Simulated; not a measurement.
# Yb4Au5PdGe4, PBE: a self-consistent calculation at fixed positions

Program: an electronic-structure code (development build), plane waves with its own PAW datasets. The cell is a crystal's, with a point defect. It was generated, and needn't be a real material.

## Input

Lengths are in Å, energies in eV and positions fractional. Keys for the starting density, mixing and convergence are left out.

```yaml
crystal:
  lattice:
    - [4.430428, -0.000968, 0.006294]
    - [-2.216052, 3.798938, 0.013173]
    - [-2.194859, 1.328414, 14.538215]
  atoms:
    - { symbol: Yb, position: [0.41929, 0.589723, 0.26646] }
    - { symbol: Yb, position: [0.579843, 0.425124, 0.731223] }
    - { symbol: Yb, position: [0.503302, 0.503774, 0.497985] }
    - { symbol: Yb, position: [0.009184, 0.996228, 0.998324] }
    - { symbol: Au, position: [0.064522, 0.936354, 0.19487] }
    - { symbol: Au, position: [0.935412, 0.06872, 0.811516] }
    - { symbol: Au, position: [0.203892, 0.794037, 0.610446] }
    - { symbol: Pd, position: [0.798368, 0.203722, 0.389246] }
    - { symbol: Au, position: [0.364635, 0.658438, 0.066846] }
    - { symbol: Au, position: [0.644602, 0.367537, 0.930836] }
    - { symbol: Ge, position: [0.134831, 0.869707, 0.376825] }
    - { symbol: Ge, position: [0.873525, 0.125934, 0.622247] }
    - { symbol: Ge, position: [0.283844, 0.716107, 0.875443] }
    - { symbol: Ge, position: [0.70956, 0.287323, 0.129273] }
kpoints:
  mp_grid: { grid: [5, 5, 2], shift: [0.0, 0.0, 0.5] }
magnetization:
  spin_polarized: false
scf:
  occupations: { method: fermi_dirac }
  lower_state_search: "off"
hamiltonian:
  pseudopotentials: { kind: paw }
  xc: pbe
basis:
  ecutwfc: 420
```

## Result

- Free energy: -145085.2202 eV per cell, -10363.2300 eV per atom (its zero depends on the PAW datasets)
- Energy extrapolated to zero smearing: -145084.9823 eV per cell
- Valence electrons: 265
- k-points at the start of the run: 25
- Spin: not polarised

Electrons near each atom are the smooth valence density's integral over a sphere (radii in Å: Yb 1.40, Au 1.40, Pd 1.40, Ge 1.40). The spheres may overlap, only waves up to 11 Å⁻¹ are summed, and the values aren't ionic charges.

| Atom | Electrons |
|---|---|
| Yb 1 | 22.30 |
| Yb 2 | 22.27 |
| Yb 3 | 22.17 |
| Yb 4 | 22.62 |
| Au 5 | 18.13 |
| Au 6 | 18.12 |
| Au 7 | 18.09 |
| Pd 8 | 17.47 |
| Au 9 | 18.14 |
| Au 10 | 18.17 |
| Ge 11 | 13.21 |
| Ge 12 | 13.23 |
| Ge 13 | 13.14 |
| Ge 14 | 13.09 |

Long-wave Fourier components of the smooth valence density, as its integral over the cell times exp(-iG·r), in electrons:

| h k l | d, Å | Re | Im |
|---|---|---|---|
| 0 0 1 | 14.536 | 13.6 | 0.11 |
| 0 0 2 | 7.268 | 4.32 | 1.11 |
| 0 0 3 | 4.845 | 8.29 | 3.37 |
| 1 0 0 | 3.814 | -6.72 | -1.08 |
| 1 -1 -1 | 3.814 | -7.32 | -3.65 |
| 0 1 0 | 3.781 | -5.63 | 3.94 |
| 1 -1 0 | 3.769 | 25.4 | -0.90 |
| 1 0 -1 | 3.764 | 29.3 | -1.68 |
| 0 1 1 | 3.747 | 30.7 | -0.50 |
| 0 0 4 | 3.634 | 0.76 | 3.17 |
| 1 0 1 | 3.618 | -2.53 | 0.11 |
| 1 -1 -2 | 3.614 | -0.74 | -2.42 |
| 0 1 -1 | 3.577 | -2.19 | 2.14 |
| 1 -1 1 | 3.503 | 14.5 | 0.24 |

This state isn't known to be the ground state.
